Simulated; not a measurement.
# Li2CuO2, a composed functional: a self-consistent calculation at fixed positions

Program: an electronic-structure code (development build), plane waves with its own PAW datasets. The cell is strained, with displaced atoms. It was generated, and needn't be a real material.

## Input

Lengths are in Å, energies in eV and positions fractional. Keys for the starting density, mixing and convergence are left out.

```yaml
crystal:
  lattice:
    - [0.034155, 2.834068, 0.01222]
    - [3.565369, 0.043684, -0.010489]
    - [1.813215, 1.418829, -4.617197]
  atoms:
    - { symbol: Li, position: [0.26573, 0.760593, 0.434472], spin: 0.0 }
    - { symbol: Li, position: [0.727518, 0.221738, 0.557194], spin: 0.0 }
    - { symbol: Cu, position: [0.994147, 0.477243, 0.992696], spin: 1.0 }
    - { symbol: O, position: [0.345211, 0.330564, 0.279906], spin: 0.0 }
    - { symbol: O, position: [0.633146, 0.63847, 0.720702], spin: 0.0 }
kpoints:
  mp_grid: { grid: [4, 3, 2], shift: [0, 0, 0] }
magnetization:
  spin_polarized: true
scf:
  occupations: { method: cold, width: 0.2483 }
hamiltonian:
  pseudopotentials: { kind: paw }
  xc: { preset: r2scan0, exx: 0.193 }
basis:
  ecutwfc: 500
```

## Result

The hybrid ran on the mesh above. Its free energy and density were then corrected to a 7×5×4 mesh, by adding the change that an r2SCAN run showed between the two meshes.

- Free energy: -8179.0290 eV per cell, -1635.8058 eV per atom (its zero depends on the PAW datasets)
- Valence electrons: 37
- k-points at the start of the run: 14
- Spin: collinear
- Total spin moment of the cell: about 1.0 μB

Electrons near each atom are the smooth valence density's integral over a sphere (radii in Å: Li 1.40, Cu 1.40, O 0.95). The spheres may overlap, only waves up to 11 Å⁻¹ are summed, and the values aren't ionic charges. The spin moments are the program's own, from other spheres that don't overlap.

| Atom | Electrons | Spin moment, μB |
|---|---|---|
| Li 1 | 4.08 | 0.00 |
| Li 2 | 4.11 | 0.00 |
| Cu 3 | 19.25 | 0.73 |
| O 4 | 5.80 | 0.14 |
| O 5 | 5.81 | 0.15 |

Long-wave Fourier components of the smooth valence density, as its integral over the cell times exp(-iG·r), in electrons:

| h k l | d, Å | Re | Im |
|---|---|---|---|
| 0 0 1 | 4.618 | 10.2 | 0.65 |
| 0 1 1 | 3.332 | -20.6 | -3.39 |
| 0 1 0 | 3.319 | -19.9 | -2.66 |
| 1 0 0 | 2.715 | 8.07 | 0.14 |
| 1 0 1 | 2.702 | 7.16 | 0.72 |
| 0 1 2 | 2.337 | -8.14 | -2.58 |
| 0 1 -1 | 2.323 | -7.43 | -0.60 |
| 0 0 2 | 2.309 | 8.14 | 1.31 |
| 1 1 1 | 2.245 | -8.32 | -1.96 |
| 1 -1 0 | 2.192 | -8.47 | 1.20 |
| 1 0 -1 | 2.094 | 19.1 | 0.29 |
| 1 0 2 | 2.076 | 19.1 | 2.01 |
| 1 1 0 | 2.021 | -10.2 | -2.15 |
| 1 1 2 | 2.016 | -8.92 | -2.82 |

This state isn't known to be the ground state.
